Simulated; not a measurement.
# Cs2Ag6Se4, r2SCAN: a self-consistent calculation at fixed positions

Program: an electronic-structure code (development build), plane waves with its own PAW datasets. The cell is strained, with displaced atoms. It was generated, and needn't be a real material.

## Input

Lengths are in Å, energies in eV and positions fractional. Keys for the starting density, mixing and convergence are left out.

```yaml
crystal:
  lattice:
    - [-0.025483, 4.286764, -0.062174]
    - [8.442275, -2.191416, 0.137481]
    - [3.41512, 0.0975, -8.385471]
  atoms:
    - { symbol: Cs, position: [0.083052, 0.239281, 0.94581] }
    - { symbol: Cs, position: [0.794174, 0.752303, 0.04507] }
    - { symbol: Ag, position: [0.595763, 0.208929, 0.354445] }
    - { symbol: Ag, position: [0.430387, 0.815741, 0.618774] }
    - { symbol: Se, position: [0.581714, 0.025169, 0.764764] }
    - { symbol: Se, position: [0.42473, 0.929508, 0.19397] }
    - { symbol: Ag, position: [0.062024, 0.15339, 0.645125] }
    - { symbol: Ag, position: [0.921297, 0.859626, 0.405778] }
    - { symbol: Se, position: [0.188614, 0.360019, 0.335235] }
    - { symbol: Se, position: [0.878745, 0.621168, 0.663452] }
    - { symbol: Ag, position: [0.721244, 0.362545, 0.537005] }
    - { symbol: Ag, position: [0.338765, 0.627553, 0.444089] }
kpoints:
  mp_grid: { grid: [5, 3, 2], shift: [0.0, 0.0, 0.5] }
magnetization:
  spin_polarized: false
scf:
  occupations: { method: fermi_dirac }
  lower_state_search: "off"
hamiltonian:
  pseudopotentials: { kind: paw }
  xc: r2scan
basis:
  ecutwfc: 500
```

## Result

- Free energy: -78910.6158 eV per cell, -6575.8847 eV per atom (its zero depends on the PAW datasets)
- Energy extrapolated to zero smearing: -78910.6136 eV per cell
- Valence electrons: 196
- k-points at the start of the run: 15
- Spin: not polarised

Electrons near each atom are the smooth valence density's integral over a sphere (radii in Å: Cs 1.40, Ag 1.40, Se 1.40). The spheres may overlap, only waves up to 11 Å⁻¹ are summed, and the values aren't ionic charges.

| Atom | Electrons |
|---|---|
| Cs 1 | 6.71 |
| Cs 2 | 6.74 |
| Ag 3 | 18.21 |
| Ag 4 | 18.22 |
| Se 5 | 15.51 |
| Se 6 | 15.08 |
| Ag 7 | 18.48 |
| Ag 8 | 18.16 |
| Se 9 | 15.22 |
| Se 10 | 15.16 |
| Ag 11 | 18.20 |
| Ag 12 | 18.11 |

Long-wave Fourier components of the smooth valence density, as the integral over the cell of the density times exp(-iG·r), in electrons:

| h k l | d, Å | Re | Im |
|---|---|---|---|
| 0 0 1 | 8.425 | -78.6 | 1.28 |
| 0 1 0 | 7.846 | 17.9 | 0.45 |
| 0 1 1 | 7.204 | 12.4 | 5.52 |
| 0 1 -1 | 4.915 | 19.2 | -5.11 |
| 0 1 2 | 4.452 | -9.52 | 1.02 |
| 0 0 2 | 4.213 | -2.74 | -3.84 |
| 0 2 1 | 4.191 | 52.9 | 2.65 |
| 1 -1 0 | 4.157 | -21.6 | 11.0 |
| 1 0 0 | 4.112 | -12.7 | 5.29 |
| 0 2 0 | 3.923 | -24.4 | 9.24 |
| 1 0 1 | 3.888 | -14.7 | 7.32 |
| 1 -1 -1 | 3.835 | 8.75 | 3.01 |
| 1 -1 1 | 3.629 | 4.32 | -3.72 |
| 0 2 2 | 3.602 | -29.8 | 3.91 |

This state isn't known to be the ground state.
